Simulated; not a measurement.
# Br16Ba8, PBEsol: a self-consistent calculation at fixed positions

Program: an electronic-structure code (development build), plane waves with its own PAW datasets. The cell is strained, with displaced atoms. It was generated, and needn't be a real material.

## Input

Lengths are in Å, energies in eV and positions fractional. Keys for the starting density, mixing and convergence are left out.

```yaml
crystal:
  lattice:
    - [7.923752, 0.011474, 0.046493]
    - [0.013743, 9.932869, -0.032608]
    - [0.055723, -0.032631, 10.104783]
  atoms:
    - { symbol: Br, position: [0.017425, 0.131319, 0.837907] }
    - { symbol: Br, position: [0.027009, 0.635889, 0.843008] }
    - { symbol: Br, position: [0.47456, 0.37097, 0.339121] }
    - { symbol: Br, position: [0.474523, 0.872125, 0.344584] }
    - { symbol: Br, position: [0.523074, 0.136676, 0.658906] }
    - { symbol: Br, position: [0.527203, 0.622717, 0.654712] }
    - { symbol: Br, position: [0.981057, 0.375385, 0.161588] }
    - { symbol: Br, position: [0.976872, 0.876494, 0.156067] }
    - { symbol: Ba, position: [0.251605, 0.116201, 0.113781] }
    - { symbol: Ba, position: [0.24564, 0.628248, 0.110955] }
    - { symbol: Ba, position: [0.250439, 0.377017, 0.620241] }
    - { symbol: Ba, position: [0.252347, 0.874002, 0.615586] }
    - { symbol: Ba, position: [0.744184, 0.123063, 0.381135] }
    - { symbol: Ba, position: [0.749167, 0.63339, 0.387341] }
    - { symbol: Ba, position: [0.75183, 0.371662, 0.886153] }
    - { symbol: Ba, position: [0.759393, 0.873791, 0.893257] }
    - { symbol: Br, position: [0.139491, 0.127422, 0.431772] }
    - { symbol: Br, position: [0.13508, 0.623858, 0.432968] }
    - { symbol: Br, position: [0.367405, 0.373974, 0.926131] }
    - { symbol: Br, position: [0.357366, 0.874551, 0.926464] }
    - { symbol: Br, position: [0.64948, 0.121915, 0.063779] }
    - { symbol: Br, position: [0.634407, 0.625789, 0.07377] }
    - { symbol: Br, position: [0.851765, 0.368499, 0.570854] }
    - { symbol: Br, position: [0.85425, 0.880364, 0.575882] }
kpoints:
  mp_grid: { grid: [3, 2, 2], shift: [0.0, 0.0, 0.5] }
magnetization:
  spin_polarized: false
scf:
  occupations: { method: fermi_dirac, width: 0.0205 }
  lower_state_search: "off"
hamiltonian:
  pseudopotentials: { kind: paw }
  xc: pbesol
basis:
  ecutwfc: 420
```

## Result

- Free energy: -90738.0079 eV per cell, -3780.7503 eV per atom (its zero depends on the PAW datasets)
- Energy extrapolated to zero smearing: -90738.0079 eV per cell
- Valence electrons: 192
- k-points at the start of the run: 6
- Spin: not polarised

Electrons near each atom are the smooth valence density's integral over a sphere (radii in Å: Br 1.40, Ba 1.40). The spheres may overlap, only waves up to 11 Å⁻¹ are summed, and the values aren't ionic charges.

| Atom | Electrons |
|---|---|
| Br 1 | 6.09 |
| Br 2 | 6.09 |
| Br 3 | 6.07 |
| Br 4 | 6.09 |
| Br 5 | 6.08 |
| Br 6 | 6.09 |
| Br 7 | 6.08 |
| Br 8 | 6.10 |
| Ba 9 | 7.32 |
| Ba 10 | 7.33 |
| Ba 11 | 7.33 |
| Ba 12 | 7.32 |
| Ba 13 | 7.33 |
| Ba 14 | 7.33 |
| Ba 15 | 7.34 |
| Ba 16 | 7.34 |
| Br 17 | 6.12 |
| Br 18 | 6.13 |
| Br 19 | 6.14 |
| Br 20 | 6.14 |
| Br 21 | 6.14 |
| Br 22 | 6.13 |
| Br 23 | 6.12 |
| Br 24 | 6.13 |

Long-wave Fourier components of the smooth valence density, as its integral over the cell times exp(-iG·r), in electrons:

| h k l | d, Å | Re | Im |
|---|---|---|---|
| 0 0 1 | 10.104 | 0.46 | 0.79 |
| 0 1 0 | 9.933 | 0.96 | 0.17 |
| 1 0 0 | 7.923 | 0.02 | 0.58 |
| 0 1 -1 | 7.107 | -0.28 | 1.13 |
| 0 1 1 | 7.060 | 1.60 | 0.07 |
| 1 0 1 | 6.270 | -0.38 | 0.10 |
| 1 1 0 | 6.203 | 1.65 | 1.32 |
| 1 0 -1 | 6.201 | -0.94 | -0.14 |
| 1 -1 0 | 6.185 | 0.04 | -0.08 |
| 1 -1 1 | 5.306 | 0.17 | -0.03 |
| 1 1 1 | 5.298 | 0.40 | 2.13 |
| 1 1 -1 | 5.275 | 1.88 | -0.60 |
| 1 -1 -1 | 5.245 | -0.82 | -0.43 |
| 0 0 2 | 5.052 | 16.6 | -0.27 |

This state isn't known to be the ground state.
